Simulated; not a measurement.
# C2H6, r2SCAN: a self-consistent calculation at fixed positions

Program: an electronic-structure code (development build), plane waves with its own PAW datasets. The system is an isolated atom, molecule or cluster in a periodic box.

## Input

Lengths are in Å, energies in eV and positions fractional. Keys for the starting density, mixing and convergence are left out.

```yaml
crystal:
  lattice:
    - [10.214915, 0.0, 0.0]
    - [0.0, 10.502328, 0.0]
    - [0.0, 0.0, 9.994468]
  atoms:
    - { symbol: C, position: [0.460061889, 0.563160182, 0.452733757] }
    - { symbol: C, position: [0.523910421, 0.45213573, 0.526055399] }
    - { symbol: H, position: [0.527778998, 0.604732479, 0.381025066] }
    - { symbol: H, position: [0.372802198, 0.528972406, 0.40507577] }
    - { symbol: H, position: [0.441119783, 0.637400135, 0.529635683] }
    - { symbol: H, position: [0.482929174, 0.362599865, 0.477800734] }
    - { symbol: H, position: [0.508513286, 0.46122308, 0.618974934] }
    - { symbol: H, position: [0.627197802, 0.452942312, 0.507626977] }
kpoints:
  mp_grid: { grid: [1, 1, 1], shift: [0.0, 0.0, 0.0] }
magnetization:
  spin_polarized: false
scf:
  occupations: { method: fermi_dirac }
  lower_state_search: "off"
hamiltonian:
  pseudopotentials: { kind: paw }
  xc: r2scan
basis:
  ecutwfc: 500
```

## Result

- Free energy: -599.9496 eV per cell, -74.9937 eV per atom (its zero depends on the PAW datasets)
- Energy extrapolated to zero smearing: -599.9496 eV per cell
- Valence electrons: 14
- k-points at the start of the run: 1
- Spin: not polarised

Electrons near each atom are the smooth valence density's integral over a sphere (radii in Å: C 1.06, H 0.66). The spheres may overlap, only waves up to 11 Å⁻¹ are summed, and the values aren't ionic charges.

| Atom | Electrons |
|---|---|
| C 1 | 4.64 |
| C 2 | 4.78 |
| H 3 | 0.89 |
| H 4 | 0.91 |
| H 5 | 0.86 |
| H 6 | 0.83 |
| H 7 | 1.09 |
| H 8 | 0.91 |

Long-wave Fourier components of the smooth valence density, as its integral over the cell times exp(-iG·r), in electrons:

| h k l | d, Å | Re | Im |
|---|---|---|---|
| 0 1 0 | 10.502 | -12.0 | 0.59 |
| 1 0 0 | 10.215 | -12.6 | -0.61 |
| 0 0 1 | 9.995 | -12.5 | -0.94 |
| 1 1 0 | 7.322 | 11.7 | -0.07 |
| 1 -1 0 | 7.322 | 9.83 | 0.95 |
| 0 1 1 | 7.240 | 11.7 | 0.35 |
| 0 1 -1 | 7.240 | 9.66 | -1.15 |
| 1 0 1 | 7.144 | 10.6 | 1.24 |
| 1 0 -1 | 7.144 | 11.9 | -0.26 |
| 1 1 1 | 5.907 | -10.8 | -0.58 |
| 1 1 -1 | 5.907 | -10.2 | 0.60 |
| 1 -1 1 | 5.907 | -7.15 | -1.21 |
| 1 -1 -1 | 5.907 | -10.3 | -0.12 |
| 0 2 0 | 5.251 | 7.37 | -0.75 |

This state isn't known to be the ground state.
